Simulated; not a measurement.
# IrLa2Sb8, RPBE with spin-orbit coupling: a self-consistent calculation at fixed positions

Program: an electronic-structure code (development build), plane waves with its own PAW datasets. The cell is a known structure type with other elements put in, then strained and with its atoms displaced. It was generated, and needn't be a real material.

## Input

Lengths are in Å, energies in eV and positions fractional. Keys for the starting density, mixing and convergence are left out.

```yaml
crystal:
  lattice:
    - [4.727999, 0.077395, -0.012381]
    - [0.077395, 4.862103, 0.008653]
    - [-0.032393, 0.022638, 12.703068]
  atoms:
    - { symbol: Ir, position: [0.990222, 0.999159, 0.492816] }
    - { symbol: La, position: [0.000965, 0.00733, 0.806292] }
    - { symbol: La, position: [0.024353, 0.958663, 0.192423] }
    - { symbol: Sb, position: [0.495364, 0.986299, 0.000554] }
    - { symbol: Sb, position: [0.976263, 0.5214, 0.00642] }
    - { symbol: Sb, position: [0.00822, 0.491681, 0.6265] }
    - { symbol: Sb, position: [0.489527, 0.993205, 0.621628] }
    - { symbol: Sb, position: [0.976219, 0.500181, 0.372828] }
    - { symbol: Sb, position: [0.493699, 0.996701, 0.384439] }
    - { symbol: Sb, position: [0.483858, 0.521714, 0.81033] }
    - { symbol: Sb, position: [0.480183, 0.515011, 0.199508] }
kpoints:
  mp_grid: { grid: [4, 4, 2], shift: [0.0, 0.0, 0.0] }
magnetization:
  noncollinear: true
  spin_orbit: true
scf:
  occupations: { method: cold, width: 0.0854 }
hamiltonian:
  pseudopotentials: { kind: paw_fr }
  xc: rpbe
basis:
  ecutwfc: 420
```

## Result

- Free energy: -76478.2005 eV per cell, -6952.5637 eV per atom (its zero depends on the PAW datasets)
- Energy extrapolated to zero smearing: -76478.2004 eV per cell
- Valence electrons: 159
- k-points at the start of the run: 20
- Spin: spinor wavefunctions, with every site's spin moment under 0.01 μB

Electrons near each atom are the smooth valence density's integral over a sphere (radii in Å: Ir 1.40, La 1.40, Sb 1.40). The spheres may overlap, only waves up to 11 Å⁻¹ are summed, and the values aren't ionic charges.

| Atom | Electrons |
|---|---|
| Ir 1 | 15.89 |
| La 2 | 8.24 |
| La 3 | 8.29 |
| Sb 4 | 13.05 |
| Sb 5 | 13.05 |
| Sb 6 | 13.05 |
| Sb 7 | 13.09 |
| Sb 8 | 13.08 |
| Sb 9 | 13.13 |
| Sb 10 | 13.07 |
| Sb 11 | 13.10 |

Long-wave Fourier components of the smooth valence density, as its integral over the cell times exp(-iG·r), in electrons:

| h k l | d, Å | Re | Im |
|---|---|---|---|
| 0 0 1 | 12.703 | -11.9 | -1.29 |
| 0 0 2 | 6.351 | 9.68 | 1.24 |
| 0 1 0 | 4.860 | 4.07 | 7.14 |
| 1 0 0 | 4.726 | 3.71 | -1.68 |
| 0 1 1 | 4.545 | -15.4 | 4.48 |
| 0 1 -1 | 4.534 | -19.1 | 3.10 |
| 1 0 -1 | 4.437 | -16.3 | 0.38 |
| 1 0 1 | 4.422 | -14.8 | -1.57 |
| 0 0 3 | 4.234 | 9.21 | -2.24 |
| 0 1 2 | 3.867 | 22.8 | 0.55 |
| 0 1 -2 | 3.853 | 21.6 | -1.25 |
| 1 0 -2 | 3.801 | 20.3 | 5.17 |
| 1 0 2 | 3.782 | 14.5 | 3.64 |
| 1 1 0 | 3.444 | -18.1 | -3.41 |

This state isn't known to be the ground state.
